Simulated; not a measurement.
# CSe, PBE: a self-consistent calculation at fixed positions

Program: an electronic-structure code (development build), plane waves with its own PAW datasets. The system is an isolated atom, molecule or cluster in a periodic box.

## Input

Lengths are in Å, energies in eV and positions fractional. Keys for the starting density, mixing and convergence are left out.

```yaml
crystal:
  lattice:
    - [10.740998, 0.0, 0.0]
    - [0.0, 11.791927, 0.0]
    - [0.0, 0.0, 12.379412]
  atoms:
    - { symbol: C, position: [0.513055957, 0.453301435, 0.54953921], spin: 2.0 }
    - { symbol: Se, position: [0.486944043, 0.546698565, 0.45046079] }
kpoints:
  mp_grid: { grid: [1, 1, 1], shift: [0.0, 0.0, 0.0] }
magnetization:
  spin_polarized: true
scf:
  occupations: { method: cold, width: 0.1329 }
hamiltonian:
  pseudopotentials: { kind: paw }
  xc: pbe
basis:
  ecutwfc: 420
```

## Result

- Free energy: -5716.1758 eV per cell, -2858.0879 eV per atom (its zero depends on the PAW datasets)
- Energy extrapolated to zero smearing: -5716.1758 eV per cell
- Valence electrons: 20
- k-points at the start of the run: 1
- Spin: collinear, with every site's spin moment under 0.01 μB

Electrons near each atom are the smooth valence density's integral over a sphere (radii in Å: C 1.06, Se 1.40). The spheres may overlap, only waves up to 11 Å⁻¹ are summed, and the values aren't ionic charges.

| Atom | Electrons |
|---|---|
| C 1 | 3.56 |
| Se 2 | 15.32 |

Long-wave Fourier components of the smooth valence density, as its integral over the cell times exp(-iG·r), in electrons:

| h k l | d, Å | Re | Im |
|---|---|---|---|
| 0 0 1 | 12.379 | -18.5 | -3.43 |
| 0 1 0 | 11.792 | -18.5 | 3.23 |
| 1 0 0 | 10.741 | -19.2 | -0.91 |
| 0 1 1 | 8.538 | 18.8 | 0.20 |
| 0 1 -1 | 8.538 | 15.4 | -6.25 |
| 1 0 1 | 8.113 | 17.2 | 4.18 |
| 1 0 -1 | 8.113 | 18.2 | -2.47 |
| 1 1 0 | 7.941 | 18.2 | -2.28 |
| 1 -1 0 | 7.941 | 17.3 | 3.99 |
| 1 1 1 | 6.684 | -18.0 | -1.06 |
| 1 1 -1 | 6.684 | -15.7 | 5.33 |
| 1 -1 1 | 6.684 | -14.0 | -6.79 |
| 1 -1 -1 | 6.684 | -18.1 | -0.68 |
| 0 0 2 | 6.190 | 14.4 | 6.17 |

This state isn't known to be the ground state.
